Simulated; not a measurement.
# B2YIr3, a composed functional: a self-consistent calculation at fixed positions

Program: an electronic-structure code (development build), plane waves with its own PAW datasets. The cell is strained, with displaced atoms. It was generated, and needn't be a real material.

## Input

Lengths are in Å, energies in eV and positions fractional. Keys for the starting density, mixing and convergence are left out.

```yaml
crystal:
  lattice:
    - [2.925727, 4.778869, 0.03577]
    - [2.769036, -4.688302, 0.152143]
    - [-0.085659, 0.038716, -3.163645]
  atoms:
    - { symbol: B, position: [0.335008, 0.660025, 0.008398] }
    - { symbol: B, position: [0.667327, 0.328965, 0.983821] }
    - { symbol: "Y", position: [0.998433, 0.993191, 0.991166] }
    - { symbol: Ir, position: [0.479037, 0.992909, 0.488537] }
    - { symbol: Ir, position: [0.988506, 0.494321, 0.512035] }
    - { symbol: Ir, position: [0.507908, 0.509328, 0.501528] }
kpoints:
  mp_grid: { grid: [4, 4, 6], shift: [0.5, 0.5, 0.0] }
magnetization:
  spin_polarized: false
scf:
  occupations: { method: fermi_dirac }
  lower_state_search: "off"
hamiltonian:
  pseudopotentials: { kind: paw }
  xc: { exchange: { rpbe: 0.87, b88: 0.13 }, correlation: pbe }
basis:
  ecutwfc: 420
```

## Result

- Free energy: -40030.3719 eV per cell, -6671.7287 eV per atom (its zero depends on the PAW datasets)
- Energy extrapolated to zero smearing: -40030.3284 eV per cell
- Valence electrons: 68
- k-points at the start of the run: 48
- Spin: not polarised

Electrons near each atom are the smooth valence density's integral over a sphere (radii in Å: B 1.15, Y 1.40, Ir 1.40). The spheres may overlap, only waves up to 11 Å⁻¹ are summed, and the values aren't ionic charges.

| Atom | Electrons |
|---|---|
| B 1 | 3.03 |
| B 2 | 3.02 |
| Y 3 | 8.87 |
| Ir 4 | 16.20 |
| Ir 5 | 16.13 |
| Ir 6 | 16.24 |

Long-wave Fourier components of the smooth valence density, as its integral over the cell times exp(-iG·r), in electrons:

| h k l | d, Å | Re | Im |
|---|---|---|---|
| 1 0 0 | 4.947 | -7.93 | -0.04 |
| 0 1 0 | 4.803 | -7.95 | 1.19 |
| 1 -1 0 | 4.731 | -7.80 | -1.73 |
| 0 0 1 | 3.158 | -22.8 | 0.53 |
| 1 1 0 | 2.843 | -2.14 | -3.40 |
| 2 -1 0 | 2.798 | -2.47 | 1.10 |
| 0 1 -1 | 2.720 | 12.2 | 0.75 |
| 1 -2 0 | 2.719 | -2.30 | -1.53 |
| 1 0 -1 | 2.711 | 12.6 | -1.34 |
| 1 -1 1 | 2.659 | 12.2 | 1.17 |
| 1 0 1 | 2.616 | 11.5 | 1.53 |
| 1 -1 -1 | 2.596 | 11.6 | 0.61 |
| 0 1 1 | 2.564 | 11.7 | -1.53 |
| 2 0 0 | 2.473 | 26.5 | 2.55 |

This state isn't known to be the ground state.
